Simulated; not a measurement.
# F6Ti2, r2SCAN +U: a self-consistent calculation at fixed positions

Program: an electronic-structure code (development build), plane waves with its own PAW datasets. The cell matches entry 1540115 of the Crystallography Open Database, at 0.997 times its volume per atom.

## Input

Lengths are in Å, energies in eV and positions fractional. Keys for the starting density, mixing and convergence are left out.

```yaml
crystal:
  lattice:
    - [2.71384175, 1.56683432, 4.5422513]
    - [-2.71384175, 1.56683432, 4.5422513]
    - [0.0, -3.13367863, 4.5422513]
  atoms:
    - { symbol: F, position: [0.8103, 0.6897, 0.25] }
    - { symbol: F, position: [0.25, 0.8103, 0.6897] }
    - { symbol: F, position: [0.6897, 0.25, 0.8103] }
    - { symbol: F, position: [0.1897, 0.3103, 0.75] }
    - { symbol: F, position: [0.75, 0.1897, 0.3103] }
    - { symbol: F, position: [0.3103, 0.75, 0.1897] }
    - { symbol: Ti, position: [0.0, 0.0, 0.0] }
    - { symbol: Ti, position: [0.5, 0.5, 0.5] }
kpoints:
  mp_grid: { grid: [4, 4, 4], shift: [0.5, 0.5, 0.5] }
magnetization:
  spin_polarized: true
scf:
  occupations: { method: fermi_dirac }
hamiltonian:
  pseudopotentials: { kind: paw }
  xc: r2scan
  hubbard:
    projectors: all-electron-ortho-atomic
    sites: [{ species: Ti, l: d, u_eff: 6.99 }]
basis:
  ecutwfc: 500
```

## Result

- Free energy: -9872.5663 eV per cell, -1234.0708 eV per atom (its zero depends on the PAW datasets)
- Energy extrapolated to zero smearing: -9872.5663 eV per cell
- Valence electrons: 66
- k-points at the start of the run: 32 (the crystal's symmetry wasn't imposed)
- Spin: collinear
- Total spin moment of the cell: about 2.0 μB

Electrons near each atom are the smooth valence density's integral over a sphere (radii in Å: F 0.96, Ti 1.40). The spheres may overlap, only waves up to 11 Å⁻¹ are summed, and the values aren't ionic charges. The spin moments are the program's own, from other spheres that don't overlap.

| Atom | Electrons | Spin moment, μB |
|---|---|---|
| F 1 | 6.83 | 0.00 |
| F 2 | 6.83 | 0.00 |
| F 3 | 6.83 | 0.00 |
| F 4 | 6.83 | 0.00 |
| F 5 | 6.83 | 0.00 |
| F 6 | 6.83 | 0.00 |
| Ti 7 | 11.40 | 0.74 |
| Ti 8 | 11.40 | 0.74 |

Long-wave Fourier components of the smooth valence density, as its integral over the cell times exp(-iG·r), in electrons:

| h k l | d, Å | Re | Im |
|---|---|---|---|
| 0 0 1 | 4.444 | 0.04 | 0.00 |
| 0 1 0 | 4.444 | -0.04 | 0.00 |
| 0 1 1 | 3.869 | 27.0 | 0.00 |
| 1 0 1 | 3.869 | 27.0 | 0.00 |
| 1 1 0 | 3.869 | 27.1 | 0.00 |
| 1 1 2 | 2.758 | 4.29 | 0.00 |
| 2 1 1 | 2.758 | 4.23 | 0.00 |
| 1 2 1 | 2.758 | 4.29 | 0.00 |
| 0 1 -1 | 2.714 | 1.26 | 0.00 |
| 1 0 -1 | 2.714 | 1.16 | 0.00 |
| 1 -1 0 | 2.714 | 1.16 | 0.00 |
| 2 1 2 | 2.358 | 0.20 | 0.00 |
| 2 2 1 | 2.358 | -0.20 | 0.00 |
| 1 0 2 | 2.330 | -13.1 | 0.00 |

This state isn't known to be the ground state.
